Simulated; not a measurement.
# CuFeF2, r2SCAN +U with spin-orbit coupling: a self-consistent calculation at fixed positions

Program: an electronic-structure code (development build), plane waves with its own PAW datasets. The cell is a known structure type with other elements put in, then strained and with its atoms displaced. It was generated, and needn't be a real material.

## Input

Lengths are in Å, energies in eV and positions fractional. Keys for the starting density, mixing and convergence are left out.

```yaml
crystal:
  lattice:
    - [0.800487, -2.94014, -0.021413]
    - [0.044696, 1.564248, -2.801391]
    - [5.540155, 2.976228, -0.059571]
  atoms:
    - { symbol: Cu, position: [0.059187, 0.048986, 0.012023], spin: 1, spin_axis: [0.26269, -0.96485, -0.00703] }
    - { symbol: Fe, position: [0.576665, 0.590347, 0.522781], spin: 4, spin_axis: [0.26269, -0.96485, -0.00703] }
    - { symbol: F, position: [0.121536, 0.94797, 0.323756] }
    - { symbol: F, position: [0.881893, 0.080671, 0.676253] }
kpoints:
  mp_grid: { grid: [7, 6, 3], shift: [0.5, 0.5, 0.0] }
magnetization:
  noncollinear: true
  spin_orbit: true
scf:
  occupations: { method: fermi_dirac, width: 0.0848 }
hamiltonian:
  pseudopotentials: { kind: paw_fr }
  xc: r2scan
  hubbard:
    projectors: all-electron-ortho-atomic
    sites: [{ species: Cu, l: d, u_eff: 2.74 }]
basis:
  ecutwfc: 500
```

## Result

- Free energy: -12731.4661 eV per cell, -3182.8665 eV per atom (its zero depends on the PAW datasets)
- Energy extrapolated to zero smearing: -12731.4413 eV per cell
- Valence electrons: 49
- k-points at the start of the run: 126
- Spin: spinor wavefunctions
- Total spin moment of the cell: about (0.9, -3.4, 0.0) μB

Electrons near each atom are the smooth valence density's integral over a sphere (radii in Å: Cu 1.40, Fe 1.40, F 0.96). The spheres may overlap, only waves up to 11 Å⁻¹ are summed, and the values aren't ionic charges. The spin moments are the program's own, under a smooth weight round each atom that overlaps its neighbours', so an atom can show some of a neighbour's spin and they needn't add up to the total.

| Atom | Electrons | Spin moment (x, y, z), μB |
|---|---|---|
| Cu 1 | 18.49 | -0.01, 0.04, 0.00 |
| Fe 2 | 15.64 | 0.86, -3.16, -0.02 |
| F 3 | 6.77 | 0.07, -0.24, 0.00 |
| F 4 | 6.82 | 0.12, -0.43, 0.00 |

Eigenvalues of the Hubbard occupation matrices (spin and orbital together):

- Cu 1 3d: 0.93 0.96 0.99 0.99 0.99 0.99 1.00 1.00 1.00 1.00

Long-wave Fourier components of the smooth valence density, as its integral over the cell times exp(-iG·r), in electrons:

| h k l | d, Å | Re | Im |
|---|---|---|---|
| 0 0 1 | 6.038 | -2.51 | 0.72 |
| 0 0 2 | 3.019 | 18.9 | -5.41 |
| 0 1 0 | 2.807 | 13.8 | 0.80 |
| 0 1 1 | 2.729 | 20.7 | -12.3 |
| 1 0 0 | 2.683 | 10.8 | -0.13 |
| 1 -1 -1 | 2.638 | 9.95 | -1.73 |
| 1 0 -1 | 2.576 | 25.6 | -7.44 |
| 1 -1 0 | 2.564 | 27.6 | 0.33 |
| 0 1 -1 | 2.394 | 14.4 | -6.44 |
| 1 0 1 | 2.343 | 10.8 | -11.2 |
| 1 -1 -2 | 2.293 | 12.7 | 3.89 |
| 0 1 2 | 2.256 | -2.84 | 2.36 |
| 1 -1 1 | 2.155 | -5.57 | -1.85 |
| 1 0 -2 | 2.146 | -5.53 | -0.81 |

This state isn't known to be the ground state.
